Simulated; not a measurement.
# H2Lu, a composed functional: a self-consistent calculation at fixed positions

Program: an electronic-structure code (development build), plane waves with its own PAW datasets. The cell is a known structure type with other elements put in, at an estimated volume. It was generated, and needn't be a real material.

## Input

Lengths are in Å, energies in eV and positions fractional. Keys for the starting density, mixing and convergence are left out.

```yaml
crystal:
  lattice:
    - [0.0, 2.676073, 2.676073]
    - [2.676073, 0.0, 2.676073]
    - [2.676073, 2.676073, 0.0]
  atoms:
    - { symbol: H, position: [0.25, 0.25, 0.25] }
    - { symbol: H, position: [0.75, 0.75, 0.75] }
    - { symbol: Lu, position: [0.0, 0.0, 0.0] }
kpoints:
  mp_grid: { grid: [6, 6, 6], shift: [0.0, 0.0, 0.0] }
magnetization:
  spin_polarized: false
scf:
  occupations: { method: fermi_dirac }
  lower_state_search: "off"
hamiltonian:
  pseudopotentials: { kind: paw }
  xc: { exchange: rpw86, correlation: pbe }
basis:
  ecutwfc: 420
```

## Result

- Free energy: -14836.6593 eV per cell, -4945.5531 eV per atom (its zero depends on the PAW datasets)
- Energy extrapolated to zero smearing: -14836.6492 eV per cell
- Valence electrons: 27
- k-points at the start of the run: 16
- Spin: not polarised

Electrons near each atom are the smooth valence density's integral over a sphere (radii in Å: H 0.66, Lu 1.40). The spheres may overlap, only waves up to 11 Å⁻¹ are summed, and the values aren't ionic charges.

| Atom | Electrons |
|---|---|
| H 1 | 0.68 |
| H 2 | 0.68 |
| Lu 3 | 22.75 |

Long-wave Fourier components of the smooth valence density, as its integral over the cell times exp(-iG·r), in electrons:

| h k l | d, Å | Re | Im |
|---|---|---|---|
| 0 0 1 | 3.090 | 17.4 | 0.00 |
| 0 1 0 | 3.090 | 17.4 | 0.00 |
| 1 0 0 | 3.090 | 17.4 | 0.00 |
| 1 1 1 | 3.090 | 17.4 | 0.00 |
| 0 1 1 | 2.676 | 14.6 | 0.00 |
| 1 0 1 | 2.676 | 14.6 | 0.00 |
| 1 1 0 | 2.676 | 14.6 | 0.00 |
| 0 1 -1 | 1.892 | 12.7 | 0.00 |
| 1 0 -1 | 1.892 | 12.7 | 0.00 |
| 1 1 2 | 1.892 | 12.7 | 0.00 |
| 1 2 1 | 1.892 | 12.7 | 0.00 |
| 1 -1 0 | 1.892 | 12.7 | 0.00 |
| 2 1 1 | 1.892 | 12.7 | 0.00 |
| 0 1 2 | 1.614 | 9.62 | 0.00 |

This state isn't known to be the ground state.
